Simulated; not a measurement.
# CuPrO2, PBE +U: a self-consistent calculation at fixed positions

Program: an electronic-structure code (development build), plane waves with its own PAW datasets. The cell is strained, with displaced atoms. It was generated, and needn't be a real material.

## Input

Lengths are in Å, energies in eV and positions fractional. Keys for the starting density, mixing and convergence are left out.

```yaml
crystal:
  lattice:
    - [1.912928, 3.31521, -0.001167]
    - [-1.91308, 3.315298, -0.000467]
    - [-0.001013, -2.211603, 5.815941]
  atoms:
    - { symbol: Cu, position: [0.957866, 0.079228, 0.012481], spin: 1.0 }
    - { symbol: Pr, position: [0.460235, 0.52235, 0.546258], spin: 2.0 }
    - { symbol: O, position: [0.11086, 0.097133, 0.337093], spin: 0.0 }
    - { symbol: O, position: [0.89323, 0.878925, 0.699493], spin: 0.0 }
kpoints:
  mp_grid: { grid: [6, 6, 3], shift: [0.0, 0.0, 0.5] }
magnetization:
  spin_polarized: true
scf:
  occupations: { method: gaussian, width: 0.2624 }
hamiltonian:
  pseudopotentials: { kind: paw }
  xc: pbe
  hubbard:
    projectors: all-electron-ortho-atomic
    sites:
      - { species: Cu, l: d, u_eff: 1.93 }
      - { species: Pr, l: f, u_eff: 3.79 }
    double_counting: amf
basis:
  ecutwfc: 420
```

## Result

- Free energy: -14700.9395 eV per cell, -3675.2349 eV per atom (its zero depends on the PAW datasets)
- Energy extrapolated to zero smearing: -14700.9395 eV per cell
- Valence electrons: 44
- k-points at the start of the run: 56
- Spin: collinear, with every site's spin moment under 0.01 μB

Electrons near each atom are the smooth valence density's integral over a sphere (radii in Å: Cu 1.40, Pr 1.40, O 0.95). The spheres may overlap, only waves up to 11 Å⁻¹ are summed, and the values aren't ionic charges.

| Atom | Electrons |
|---|---|
| Cu 1 | 18.79 |
| Pr 2 | 10.44 |
| O 3 | 5.62 |
| O 4 | 5.71 |

Long-wave Fourier components of the smooth valence density, as its integral over the cell times exp(-iG·r), in electrons:

| h k l | d, Å | Re | Im |
|---|---|---|---|
| 0 0 1 | 5.815 | 3.16 | 1.98 |
| 1 1 -1 | 3.257 | 16.6 | -3.42 |
| 0 1 0 | 3.256 | 14.3 | -5.72 |
| 1 0 0 | 3.255 | 15.8 | 2.29 |
| 1 1 0 | 3.099 | 22.0 | -2.64 |
| 1 0 -1 | 3.098 | 21.2 | 8.21 |
| 0 1 -1 | 3.098 | 21.5 | -4.65 |
| 0 0 2 | 2.908 | 13.2 | -3.93 |
| 1 1 -2 | 2.640 | 10.3 | -0.16 |
| 0 1 1 | 2.639 | 8.30 | -9.11 |
| 1 0 1 | 2.638 | 10.7 | 3.30 |
| 1 0 -2 | 2.404 | 1.92 | 0.77 |
| 0 1 -2 | 2.403 | 1.55 | -8.32 |
| 1 1 1 | 2.403 | 1.12 | -2.83 |

This state isn't known to be the ground state. An open f shell has many self-consistent states, and a run often ends in a higher one.
